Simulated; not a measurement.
# Nd2Rb2O3, a composed functional: a self-consistent calculation at fixed positions

Program: an electronic-structure code (development build), plane waves with its own PAW datasets. The cell is a crystal's, with a point defect. It was generated, and needn't be a real material.

## Input

Lengths are in Å, energies in eV and positions fractional. Keys for the starting density, mixing and convergence are left out.

```yaml
crystal:
  lattice:
    - [5.565736, 2.91939, 0.040298]
    - [-2.006631, 3.181598, -0.027377]
    - [1.915951, 0.951466, 6.662868]
  atoms:
    - { symbol: Nd, position: [0.008966, 0.459055, 0.520833] }
    - { symbol: Nd, position: [0.49568, 0.00283, 0.49309] }
    - { symbol: Rb, position: [0.026703, 0.974882, 0.983756] }
    - { symbol: Rb, position: [0.533674, 0.521313, 0.979931] }
    - { symbol: O, position: [0.267268, 0.494154, 0.675139] }
    - { symbol: O, position: [0.76926, 0.076067, 0.645765] }
    - { symbol: O, position: [0.714945, 0.514155, 0.339965] }
kpoints:
  mp_grid: { grid: [3, 5, 3], shift: [0.0, 0.0, 0.0] }
magnetization:
  spin_polarized: false
scf:
  occupations: { method: fermi_dirac }
  lower_state_search: "off"
hamiltonian:
  pseudopotentials: { kind: paw }
  xc: { exchange: { slater: 0.3, rpw86: 0.7 }, correlation: pbe }
basis:
  ecutwfc: 420
```

## Result

- Free energy: -22794.7143 eV per cell, -3256.3878 eV per atom (its zero depends on the PAW datasets)
- Energy extrapolated to zero smearing: -22794.1488 eV per cell
- Valence electrons: 64
- k-points at the start of the run: 23
- Spin: not polarised

Electrons near each atom are the smooth valence density's integral over a sphere (radii in Å: Nd 1.40, Rb 1.40, O 0.95). The spheres may overlap, only waves up to 11 Å⁻¹ are summed, and the values aren't ionic charges.

| Atom | Electrons |
|---|---|
| Nd 1 | 11.83 |
| Nd 2 | 11.61 |
| Rb 3 | 7.48 |
| Rb 4 | 7.48 |
| O 5 | 5.63 |
| O 6 | 5.69 |
| O 7 | 5.57 |

Long-wave Fourier components of the smooth valence density, as its integral over the cell times exp(-iG·r), in electrons:

| h k l | d, Å | Re | Im |
|---|---|---|---|
| 0 0 1 | 6.649 | -17.8 | 7.41 |
| 1 0 0 | 5.957 | -1.10 | 4.79 |
| 1 0 1 | 5.333 | 5.81 | 0.13 |
| 1 0 -1 | 3.879 | -4.09 | -4.84 |
| 0 1 0 | 3.749 | -5.44 | -2.80 |
| 1 0 2 | 3.383 | -3.27 | -4.75 |
| 0 0 2 | 3.324 | 17.3 | -3.34 |
| 0 1 -1 | 3.285 | -0.54 | 2.78 |
| 1 -1 0 | 3.280 | -4.71 | 4.63 |
| 0 1 1 | 3.247 | 4.17 | 6.15 |
| 1 -1 1 | 3.182 | 10.5 | -7.47 |
| 2 0 1 | 3.100 | -1.40 | -5.29 |
| 1 1 0 | 3.076 | -1.48 | 0.85 |
| 2 0 0 | 2.978 | 7.57 | -3.32 |

This state isn't known to be the ground state.
